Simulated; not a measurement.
# Si4Cu4Nb5, r2SCAN: a self-consistent calculation at fixed positions

Program: an electronic-structure code (development build), plane waves with its own PAW datasets. The cell is strained, with displaced atoms. It was generated, and needn't be a real material.

## Input

Lengths are in Å, energies in eV and positions fractional. Keys for the starting density, mixing and convergence are left out.

```yaml
crystal:
  lattice:
    - [-0.047238, 0.021551, 3.616876]
    - [5.028945, -4.973806, 1.711085]
    - [5.222263, 5.119886, -1.844791]
  atoms:
    - { symbol: Si, position: [0.259966, 0.172015, 0.689211] }
    - { symbol: Si, position: [0.472053, 0.35901, 0.202152] }
    - { symbol: Si, position: [0.748367, 0.818982, 0.326957] }
    - { symbol: Si, position: [0.588199, 0.684232, 0.817107] }
    - { symbol: Cu, position: [0.401504, 0.663437, 0.491294] }
    - { symbol: Cu, position: [0.064839, 0.481889, 0.68697] }
    - { symbol: Cu, position: [0.671449, 0.301847, 0.548022] }
    - { symbol: Cu, position: [0.918001, 0.482175, 0.313768] }
    - { symbol: Nb, position: [0.083049, 0.087826, 0.327148] }
    - { symbol: Nb, position: [0.179737, 0.669224, 0.083415] }
    - { symbol: Nb, position: [0.819326, 0.936743, 0.668122] }
    - { symbol: Nb, position: [0.83309, 0.328987, 0.948866] }
    - { symbol: Nb, position: [0.419128, 0.025231, 0.00103] }
kpoints:
  mp_grid: { grid: [5, 3, 3], shift: [0.5, 0.0, 0.5] }
magnetization:
  spin_polarized: false
scf:
  occupations: { method: fermi_dirac }
  lower_state_search: "off"
hamiltonian:
  pseudopotentials: { kind: paw }
  xc: r2scan
basis:
  ecutwfc: 500
```

## Result

- Free energy: -51903.2902 eV per cell, -3992.5608 eV per atom (its zero depends on the PAW datasets)
- Energy extrapolated to zero smearing: -51903.2100 eV per cell
- Valence electrons: 157
- k-points at the start of the run: 23
- Spin: not polarised

Electrons near each atom are the smooth valence density's integral over a sphere (radii in Å: Si 1.40, Cu 1.40, Nb 1.40). The spheres may overlap, only waves up to 11 Å⁻¹ are summed, and the values aren't ionic charges.

| Atom | Electrons |
|---|---|
| Si 1 | 4.31 |
| Si 2 | 4.38 |
| Si 3 | 3.79 |
| Si 4 | 3.74 |
| Cu 5 | 18.93 |
| Cu 6 | 19.10 |
| Cu 7 | 19.23 |
| Cu 8 | 19.31 |
| Nb 9 | 11.33 |
| Nb 10 | 11.45 |
| Nb 11 | 11.49 |
| Nb 12 | 11.46 |
| Nb 13 | 11.41 |

Long-wave Fourier components of the smooth valence density, as its integral over the cell times exp(-iG·r), in electrons:

| h k l | d, Å | Re | Im |
|---|---|---|---|
| 0 0 1 | 7.303 | -28.3 | 2.05 |
| 0 1 0 | 7.095 | -30.7 | -8.63 |
| 0 1 1 | 5.123 | 22.9 | 1.66 |
| 0 1 -1 | 5.056 | 13.1 | -0.38 |
| 0 0 2 | 3.652 | 11.9 | -9.26 |
| 0 2 0 | 3.547 | 15.7 | -1.15 |
| 1 0 -1 | 3.438 | 8.30 | -5.63 |
| 1 0 0 | 3.418 | 15.3 | 5.82 |
| 1 1 -1 | 3.391 | -0.88 | 4.47 |
| 1 1 0 | 3.382 | 5.15 | -10.3 |
| 0 1 2 | 3.264 | 7.30 | 3.43 |
| 0 1 -2 | 3.230 | 3.04 | -0.95 |
| 0 2 1 | 3.208 | -11.7 | -0.97 |
| 0 2 -1 | 3.175 | 17.7 | 1.99 |

This state isn't known to be the ground state.
